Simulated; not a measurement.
# Sb2Mg2Cu2, r2SCAN: a self-consistent calculation at fixed positions

Program: an electronic-structure code (development build), plane waves with its own PAW datasets. The cell is strained, with displaced atoms. It was generated, and needn't be a real material.

## Input

Lengths are in Å, energies in eV and positions fractional. Keys for the starting density, mixing and convergence are left out.

```yaml
crystal:
  lattice:
    - [-3.147666, -0.006067, 2.931035]
    - [3.236199, 0.014794, 3.019567]
    - [0.020861, 6.091096, 0.008727]
  atoms:
    - { symbol: Sb, position: [0.969236, 0.004103, 0.991483] }
    - { symbol: Sb, position: [0.488616, 0.490318, 0.506709] }
    - { symbol: Mg, position: [0.003477, 0.013023, 0.492023] }
    - { symbol: Mg, position: [0.475787, 0.510686, 0.97763] }
    - { symbol: Cu, position: [0.982756, 0.498398, 0.25006] }
    - { symbol: Cu, position: [0.471302, 0.992914, 0.744098] }
kpoints:
  mp_grid: { grid: [4, 4, 3], shift: [0.0, 0.5, 0.0] }
magnetization:
  spin_polarized: false
scf:
  occupations: { method: gaussian, width: 0.1117 }
  lower_state_search: "off"
hamiltonian:
  pseudopotentials: { kind: paw }
  xc: r2scan
basis:
  ecutwfc: 500
```

## Result

- Free energy: -30115.3359 eV per cell, -5019.2227 eV per atom (its zero depends on the PAW datasets)
- Energy extrapolated to zero smearing: -30115.3354 eV per cell
- Valence electrons: 88
- k-points at the start of the run: 24
- Spin: not polarised

Electrons near each atom are the smooth valence density's integral over a sphere (radii in Å: Sb 1.40, Mg 1.40, Cu 1.40). The spheres may overlap, only waves up to 11 Å⁻¹ are summed, and the values aren't ionic charges.

| Atom | Electrons |
|---|---|
| Sb 1 | 13.29 |
| Sb 2 | 13.32 |
| Mg 3 | 9.01 |
| Mg 4 | 8.99 |
| Cu 5 | 18.73 |
| Cu 6 | 18.85 |

Long-wave Fourier components of the smooth valence density, as the integral over the cell of the density times exp(-iG·r), in electrons:

| h k l | d, Å | Re | Im |
|---|---|---|---|
| 0 0 1 | 6.091 | -0.75 | 2.02 |
| 0 1 0 | 4.415 | -0.01 | -0.54 |
| 1 0 0 | 4.290 | 0.08 | -1.24 |
| 0 1 1 | 3.586 | 3.76 | 31.5 |
| 0 1 -1 | 3.564 | 5.57 | -28.5 |
| 1 0 -1 | 3.512 | 0.94 | 33.9 |
| 1 0 1 | 3.503 | 10.1 | -30.3 |
| 1 -1 0 | 3.191 | 3.05 | 0.65 |
| 0 0 2 | 3.046 | 2.46 | 1.82 |
| 1 1 0 | 2.974 | 2.83 | -2.49 |
| 1 -1 -1 | 2.834 | -0.14 | 1.42 |
| 1 -1 1 | 2.819 | 0.35 | 4.37 |
| 1 1 1 | 2.676 | 1.63 | 3.30 |
| 1 1 -1 | 2.670 | -0.81 | 0.01 |

This state isn't known to be the ground state.
